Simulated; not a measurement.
# RbTbH2, a composed functional: a self-consistent calculation at fixed positions

Program: an electronic-structure code (development build), plane waves with its own PAW datasets. The cell is a known structure type with other elements put in, then strained and with its atoms displaced. It was generated, and needn't be a real material.

## Input

Lengths are in Å, energies in eV and positions fractional. Keys for the starting density, mixing and convergence are left out.

```yaml
crystal:
  lattice:
    - [3.672889, 0.017576, 0.041028]
    - [-1.821223, 3.281019, 0.027127]
    - [-1.757512, 1.186845, 6.68891]
  atoms:
    - { symbol: Rb, position: [0.986891, 0.006291, 0.988196] }
    - { symbol: Tb, position: [0.499873, 0.499053, 0.500587] }
    - { symbol: H, position: [0.247968, 0.755833, 0.706047] }
    - { symbol: H, position: [0.778383, 0.220133, 0.2973] }
kpoints:
  mp_grid: { grid: [6, 6, 3], shift: [0.5, 0.5, 0.0] }
magnetization:
  spin_polarized: false
scf:
  occupations: { method: fermi_dirac }
  lower_state_search: "off"
hamiltonian:
  pseudopotentials: { kind: paw }
  xc: { exchange: b88, correlation: pbe }
basis:
  ecutwfc: 420
```

## Result

- Free energy: -13281.3344 eV per cell, -3320.3336 eV per atom (its zero depends on the PAW datasets)
- Energy extrapolated to zero smearing: -13280.9100 eV per cell
- Valence electrons: 30
- k-points at the start of the run: 54
- Spin: not polarised

Electrons near each atom are the smooth valence density's integral over a sphere (radii in Å: Rb 1.40, Tb 1.40, H 0.66). The spheres may overlap, only waves up to 11 Å⁻¹ are summed, and the values aren't ionic charges.

| Atom | Electrons |
|---|---|
| Rb 1 | 7.51 |
| Tb 2 | 16.86 |
| H 3 | 0.62 |
| H 4 | 0.61 |

Long-wave Fourier components of the smooth valence density, as its integral over the cell times exp(-iG·r), in electrons:

| h k l | d, Å | Re | Im |
|---|---|---|---|
| 0 0 1 | 6.690 | -10.1 | 0.61 |
| 0 0 2 | 3.345 | 15.9 | 0.62 |
| 0 1 0 | 3.230 | -7.52 | -0.24 |
| 1 0 0 | 3.195 | -7.51 | 0.35 |
| 0 1 1 | 3.152 | 14.9 | 0.08 |
| 1 -1 -1 | 3.152 | -7.48 | 0.21 |
| 1 -1 0 | 3.048 | 14.5 | 0.70 |
| 1 0 -1 | 3.035 | 14.5 | 0.20 |
| 1 0 1 | 2.751 | 15.9 | 0.41 |
| 0 1 -1 | 2.715 | 15.8 | -0.18 |
| 1 -1 -2 | 2.688 | 15.6 | -0.25 |
| 0 1 2 | 2.581 | -6.54 | 0.40 |
| 1 -1 1 | 2.506 | -6.46 | 0.59 |
| 1 0 -2 | 2.471 | -6.37 | -0.31 |

This state isn't known to be the ground state.
